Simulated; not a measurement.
# CNH5, a composed functional: a self-consistent calculation at fixed positions

Program: an electronic-structure code (development build), plane waves with its own PAW datasets. The system is an isolated atom, molecule or cluster in a periodic box.

## Input

Lengths are in Å, energies in eV and positions fractional. Keys for the starting density, mixing and convergence are left out.

```yaml
crystal:
  lattice:
    - [12.320581, 0.0, 0.0]
    - [0.0, 11.977878, 0.0]
    - [0.0, 0.0, 11.574259]
  atoms:
    - { symbol: C, position: [0.548522929, 0.483508177, 0.494512213] }
    - { symbol: "N", position: [0.461907251, 0.514034709, 0.578428355] }
    - { symbol: H, position: [0.521830395, 0.456885946, 0.419310396] }
    - { symbol: H, position: [0.606089433, 0.405180873, 0.537259386] }
    - { symbol: H, position: [0.597769346, 0.558032848, 0.486187401] }
    - { symbol: H, position: [0.393910567, 0.475684173, 0.550659528] }
    - { symbol: H, position: [0.44924317, 0.594819127, 0.580689604] }
kpoints:
  mp_grid: { grid: [1, 1, 1], shift: [0.0, 0.0, 0.0] }
magnetization:
  spin_polarized: false
scf:
  occupations: { method: cold, width: 0.0484 }
  lower_state_search: "off"
hamiltonian:
  pseudopotentials: { kind: paw }
  xc:
    exchange: { pbe: { weight: 1.0, kappa: 0.841, mu: 0.2393 } }
    correlation: pbesol
basis:
  ecutwfc: 420
```

## Result

- Free energy: -719.9463 eV per cell, -102.8495 eV per atom (its zero depends on the PAW datasets)
- Energy extrapolated to zero smearing: -719.9463 eV per cell
- Valence electrons: 14
- k-points at the start of the run: 1
- Spin: not polarised

Electrons near each atom are the smooth valence density's integral over a sphere (radii in Å: C 1.06, N 1.02, H 0.66). The spheres may overlap, only waves up to 11 Å⁻¹ are summed, and the values aren't ionic charges.

| Atom | Electrons |
|---|---|
| C 1 | 4.60 |
| N 2 | 5.48 |
| H 3 | 1.03 |
| H 4 | 0.71 |
| H 5 | 0.89 |
| H 6 | 0.99 |
| H 7 | 1.04 |

Long-wave Fourier components of the smooth valence density, as its integral over the cell times exp(-iG·r), in electrons:

| h k l | d, Å | Re | Im |
|---|---|---|---|
| 1 0 0 | 12.321 | -12.7 | 0.44 |
| 0 1 0 | 11.978 | -13.2 | -0.08 |
| 0 0 1 | 11.574 | -12.6 | 2.72 |
| 1 1 0 | 8.588 | 12.4 | -0.32 |
| 1 -1 0 | 8.588 | 11.5 | -0.34 |
| 1 0 1 | 8.436 | 12.2 | -3.08 |
| 1 0 -1 | 8.436 | 10.5 | 1.89 |
| 0 1 1 | 8.323 | 11.5 | -2.42 |
| 0 1 -1 | 8.323 | 12.2 | 2.69 |
| 1 1 1 | 6.897 | -11.6 | 2.91 |
| 1 1 -1 | 6.897 | -10.6 | -2.08 |
| 1 -1 1 | 6.897 | -11.5 | 2.74 |
| 1 -1 -1 | 6.897 | -9.07 | -1.65 |
| 2 0 0 | 6.160 | 9.31 | -0.52 |

This state isn't known to be the ground state.
